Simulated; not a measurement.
# O5SeBaSi2, a composed functional: a self-consistent calculation at fixed positions

Program: an electronic-structure code (development build), plane waves with its own PAW datasets. The cell is a known structure type with other elements put in, at an estimated volume. It was generated, and needn't be a real material.

## Input

Lengths are in Å, energies in eV and positions fractional. Keys for the starting density, mixing and convergence are left out.

```yaml
crystal:
  lattice:
    - [3.988971, 0.0, 0.0]
    - [0.0, 3.95825, 0.0]
    - [0.0, 0.0, 7.586173]
  atoms:
    - { symbol: O, position: [0.0, 0.0, 0.5] }
    - { symbol: O, position: [0.5, 0.0, 0.1971] }
    - { symbol: O, position: [0.5, 0.0, 0.8029] }
    - { symbol: O, position: [0.0, 0.5, 0.1982] }
    - { symbol: O, position: [0.0, 0.5, 0.8018] }
    - { symbol: Se, position: [0.5, 0.5, 0.0] }
    - { symbol: Ba, position: [0.5, 0.5, 0.5] }
    - { symbol: Si, position: [0.0, 0.0, 0.2456] }
    - { symbol: Si, position: [0.0, 0.0, 0.7544] }
kpoints:
  mp_grid: { grid: [5, 5, 3], shift: [0.0, 0.0, 0.5] }
magnetization:
  spin_polarized: false
scf:
  occupations: { method: fermi_dirac }
  lower_state_search: "off"
hamiltonian:
  pseudopotentials: { kind: paw }
  xc:
    exchange: { pbe: { weight: 1.0, kappa: 1.134, mu: 0.2374 } }
    correlation: { pbe: { weight: 1.0, beta: 0.0827 } }
basis:
  ecutwfc: 420
```

## Result

- Free energy: -15567.1292 eV per cell, -1729.6810 eV per atom (its zero depends on the PAW datasets)
- Energy extrapolated to zero smearing: -15567.0462 eV per cell
- Valence electrons: 64
- k-points at the start of the run: 18
- Spin: not polarised

Electrons near each atom are the smooth valence density's integral over a sphere (radii in Å: O 0.95, Se 1.40, Ba 1.40, Si 1.40). The spheres may overlap, only waves up to 11 Å⁻¹ are summed, and the values aren't ionic charges.

| Atom | Electrons |
|---|---|
| O 1 | 5.72 |
| O 2 | 5.58 |
| O 3 | 5.58 |
| O 4 | 5.59 |
| O 5 | 5.59 |
| Se 6 | 14.51 |
| Ba 7 | 7.42 |
| Si 8 | 3.69 |
| Si 9 | 3.69 |

Long-wave Fourier components of the smooth valence density, as its integral over the cell times exp(-iG·r), in electrons:

| h k l | d, Å | Re | Im |
|---|---|---|---|
| 0 0 1 | 7.586 | 8.60 | 0.00 |
| 1 0 0 | 3.989 | -9.13 | 0.00 |
| 0 1 0 | 3.958 | -9.14 | 0.00 |
| 0 0 2 | 3.793 | 3.06 | 0.00 |
| 1 0 1 | 3.531 | -12.2 | 0.00 |
| 1 0 -1 | 3.531 | -12.2 | 0.00 |
| 0 1 1 | 3.509 | -12.1 | 0.00 |
| 0 1 -1 | 3.509 | -12.1 | 0.00 |
| 1 1 0 | 2.810 | 1.99 | 0.00 |
| 1 -1 0 | 2.810 | 1.99 | 0.00 |
| 1 0 2 | 2.749 | -10.2 | 0.00 |
| 1 0 -2 | 2.749 | -10.2 | 0.00 |
| 0 1 2 | 2.739 | -9.98 | 0.00 |
| 0 1 -2 | 2.739 | -9.98 | 0.00 |

This state isn't known to be the ground state.
